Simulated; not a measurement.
# La2Al2O6, a composed functional: a self-consistent calculation at fixed positions

Program: an electronic-structure code (development build), plane waves with its own PAW datasets. The cell matches entry 1508503 of the Crystallography Open Database, at 1.015 times its volume per atom.

## Input

Lengths are in Å, energies in eV and positions fractional. Keys for the starting density, mixing and convergence are left out.

```yaml
crystal:
  lattice:
    - [2.70662568, 1.56267132, 4.41881867]
    - [-2.70662568, 1.56267132, 4.41881867]
    - [0.0, -3.12535269, 4.41881867]
  atoms:
    - { symbol: La, position: [0.25, 0.25, 0.25] }
    - { symbol: La, position: [0.75, 0.75, 0.75] }
    - { symbol: Al, position: [0.0, 0.0, 0.0] }
    - { symbol: Al, position: [0.5, 0.5, 0.5] }
    - { symbol: O, position: [0.7616, 0.7384, 0.25] }
    - { symbol: O, position: [0.25, 0.7616, 0.7384] }
    - { symbol: O, position: [0.7384, 0.25, 0.7616] }
    - { symbol: O, position: [0.2384, 0.2616, 0.75] }
    - { symbol: O, position: [0.75, 0.2384, 0.2616] }
    - { symbol: O, position: [0.2616, 0.75, 0.2384] }
kpoints:
  mp_grid: { grid: [4, 4, 4], shift: [0.0, 0.0, 0.0] }
magnetization:
  spin_polarized: false
scf:
  occupations: { method: fermi_dirac }
  lower_state_search: "off"
hamiltonian:
  pseudopotentials: { kind: paw }
  xc: { exchange: { pbe: 0.3, rpbe: 0.7 }, correlation: pbesol }
basis:
  ecutwfc: 420
```

## Result

- Free energy: -17056.1075 eV per cell, -1705.6107 eV per atom (its zero depends on the PAW datasets)
- Energy extrapolated to zero smearing: -17056.1075 eV per cell
- Valence electrons: 64
- k-points at the start of the run: 13
- Spin: not polarised

Electrons near each atom are the smooth valence density's integral over a sphere (radii in Å: La 1.40, Al 1.40, O 0.95). The spheres may overlap, only waves up to 11 Å⁻¹ are summed, and the values aren't ionic charges.

| Atom | Electrons |
|---|---|
| La 1 | 8.15 |
| La 2 | 8.15 |
| Al 3 | 3.80 |
| Al 4 | 3.80 |
| O 5 | 5.80 |
| O 6 | 5.80 |
| O 7 | 5.80 |
| O 8 | 5.80 |
| O 9 | 5.80 |
| O 10 | 5.80 |

Long-wave Fourier components of the smooth valence density, as its integral over the cell times exp(-iG·r), in electrons:

| h k l | d, Å | Re | Im |
|---|---|---|---|
| 0 1 1 | 3.827 | 0.89 | 0.00 |
| 1 0 1 | 3.827 | 0.89 | 0.00 |
| 1 1 0 | 3.827 | 0.89 | 0.00 |
| 0 1 -1 | 2.707 | -1.35 | 0.00 |
| 1 0 -1 | 2.707 | -1.35 | 0.00 |
| 1 -1 0 | 2.707 | -1.35 | 0.00 |
| 1 1 2 | 2.706 | -1.26 | 0.00 |
| 1 2 1 | 2.706 | -1.26 | 0.00 |
| 2 1 1 | 2.706 | -1.26 | 0.00 |
| 0 1 2 | 2.308 | 2.15 | 0.00 |
| 0 2 1 | 2.308 | -2.15 | 0.00 |
| 2 0 1 | 2.308 | 2.15 | 0.00 |
| 1 0 2 | 2.308 | -2.15 | 0.00 |
| 1 2 0 | 2.308 | 2.15 | 0.00 |

This state isn't known to be the ground state.
